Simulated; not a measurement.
# I6La2, r2SCAN: a self-consistent calculation at fixed positions

Program: an electronic-structure code (development build), plane waves with its own PAW datasets. The cell is a known structure type with other elements put in, at an estimated volume. It was generated, and needn't be a real material.

## Input

Lengths are in Å, energies in eV and positions fractional. Keys for the starting density, mixing and convergence are left out.

```yaml
crystal:
  lattice:
    - [7.501027, 0.0, 0.0]
    - [-3.750513, 6.496087, 0.0]
    - [-3.750513, 2.165362, 6.973598]
  atoms:
    - { symbol: I, position: [0.07123, 0.58246, 0.24936] }
    - { symbol: I, position: [0.41754, 0.23941, 0.24936] }
    - { symbol: I, position: [0.76059, 0.92877, 0.24936] }
    - { symbol: I, position: [0.92877, 0.41754, 0.75064] }
    - { symbol: I, position: [0.58246, 0.76059, 0.75064] }
    - { symbol: I, position: [0.23941, 0.07123, 0.75064] }
    - { symbol: La, position: [0.16627, 0.83373, 0.49881] }
    - { symbol: La, position: [0.83373, 0.16627, 0.50119] }
kpoints:
  mp_grid: { grid: [3, 3, 3], shift: [0.0, 0.0, 0.0] }
magnetization:
  spin_polarized: false
scf:
  occupations: { method: cold, width: 0.026 }
  lower_state_search: "off"
hamiltonian:
  pseudopotentials: { kind: paw }
  xc: r2scan
basis:
  ecutwfc: 500
```

## Result

- Free energy: -57710.4314 eV per cell, -7213.8039 eV per atom (its zero depends on the PAW datasets)
- Energy extrapolated to zero smearing: -57710.4314 eV per cell
- Valence electrons: 124
- k-points at the start of the run: 6
- Spin: not polarised

Electrons near each atom are the smooth valence density's integral over a sphere (radii in Å: I 1.40, La 1.40). The spheres may overlap, only waves up to 11 Å⁻¹ are summed, and the values aren't ionic charges.

| Atom | Electrons |
|---|---|
| I 1 | 15.19 |
| I 2 | 15.19 |
| I 3 | 15.19 |
| I 4 | 15.19 |
| I 5 | 15.19 |
| I 6 | 15.19 |
| La 7 | 8.24 |
| La 8 | 8.24 |

Long-wave Fourier components of the smooth valence density, as the integral over the cell of the density times exp(-iG·r), in electrons:

| h k l | d, Å | Re | Im |
|---|---|---|---|
| 0 0 1 | 6.974 | -17.0 | 0.00 |
| 1 0 0 | 6.204 | 11.2 | 0.00 |
| 0 1 0 | 6.204 | 11.2 | 0.00 |
| 1 -1 -1 | 6.204 | 11.2 | 0.00 |
| 1 0 -1 | 5.519 | -9.56 | 0.00 |
| 1 -1 0 | 5.519 | -9.56 | 0.00 |
| 0 1 1 | 5.519 | -9.56 | 0.00 |
| 0 1 -1 | 4.074 | -4.27 | 0.00 |
| 1 0 1 | 4.074 | -4.27 | 0.00 |
| 1 -1 -2 | 4.074 | -4.27 | 0.00 |
| 1 1 0 | 3.751 | -24.8 | 0.00 |
| 2 -1 -1 | 3.751 | -24.8 | 0.00 |
| 1 -2 -1 | 3.751 | -24.8 | 0.00 |
| 1 -1 1 | 3.518 | 2.60 | 0.00 |

This state isn't known to be the ground state.
